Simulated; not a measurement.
# LaN, r2SCAN: a self-consistent calculation at fixed positions

Program: an electronic-structure code (development build), plane waves with its own PAW datasets. The cell is a known structure type with other elements put in, at an estimated volume. It was generated, and needn't be a real material.

## Input

Lengths are in Å, energies in eV and positions fractional. Keys for the starting density, mixing and convergence are left out.

```yaml
crystal:
  lattice:
    - [0.0, 2.572728, 2.572728]
    - [2.572728, 0.0, 2.572728]
    - [2.572728, 2.572728, 0.0]
  atoms:
    - { symbol: La, position: [0.0, 0.0, 0.0] }
    - { symbol: "N", position: [0.5, 0.5, 0.5] }
kpoints:
  mp_grid: { grid: [6, 6, 6], shift: [0.0, 0.0, 0.0] }
magnetization:
  spin_polarized: false
scf:
  occupations: { method: fermi_dirac, width: 0.0108 }
  lower_state_search: "off"
hamiltonian:
  pseudopotentials: { kind: paw }
  xc: r2scan
basis:
  ecutwfc: 500
```

## Result

- Free energy: -6652.3935 eV per cell, -3326.1967 eV per atom (its zero depends on the PAW datasets)
- Energy extrapolated to zero smearing: -6652.3935 eV per cell
- Valence electrons: 16
- k-points at the start of the run: 16
- Spin: not polarised

Electrons near each atom are the smooth valence density's integral over a sphere (radii in Å: La 1.40, N 1.02). The spheres may overlap, only waves up to 11 Å⁻¹ are summed, and the values aren't ionic charges.

| Atom | Electrons |
|---|---|
| La 1 | 8.34 |
| N 2 | 4.85 |

Long-wave Fourier components of the smooth valence density, as its integral over the cell times exp(-iG·r), in electrons:

| h k l | d, Å | Re | Im |
|---|---|---|---|
| 0 0 1 | 2.971 | 0.45 | 0.00 |
| 0 1 0 | 2.971 | 0.45 | 0.00 |
| 1 0 0 | 2.971 | 0.45 | 0.00 |
| 1 1 1 | 2.971 | 0.45 | 0.00 |
| 0 1 1 | 2.573 | 6.11 | 0.00 |
| 1 0 1 | 2.573 | 6.11 | 0.00 |
| 1 1 0 | 2.573 | 6.11 | 0.00 |
| 0 1 -1 | 1.819 | 2.53 | 0.00 |
| 1 0 -1 | 1.819 | 2.53 | 0.00 |
| 1 1 2 | 1.819 | 2.53 | 0.00 |
| 1 2 1 | 1.819 | 2.53 | 0.00 |
| 1 -1 0 | 1.819 | 2.53 | 0.00 |
| 2 1 1 | 1.819 | 2.53 | 0.00 |
| 0 1 2 | 1.551 | -0.83 | 0.00 |

This state isn't known to be the ground state.
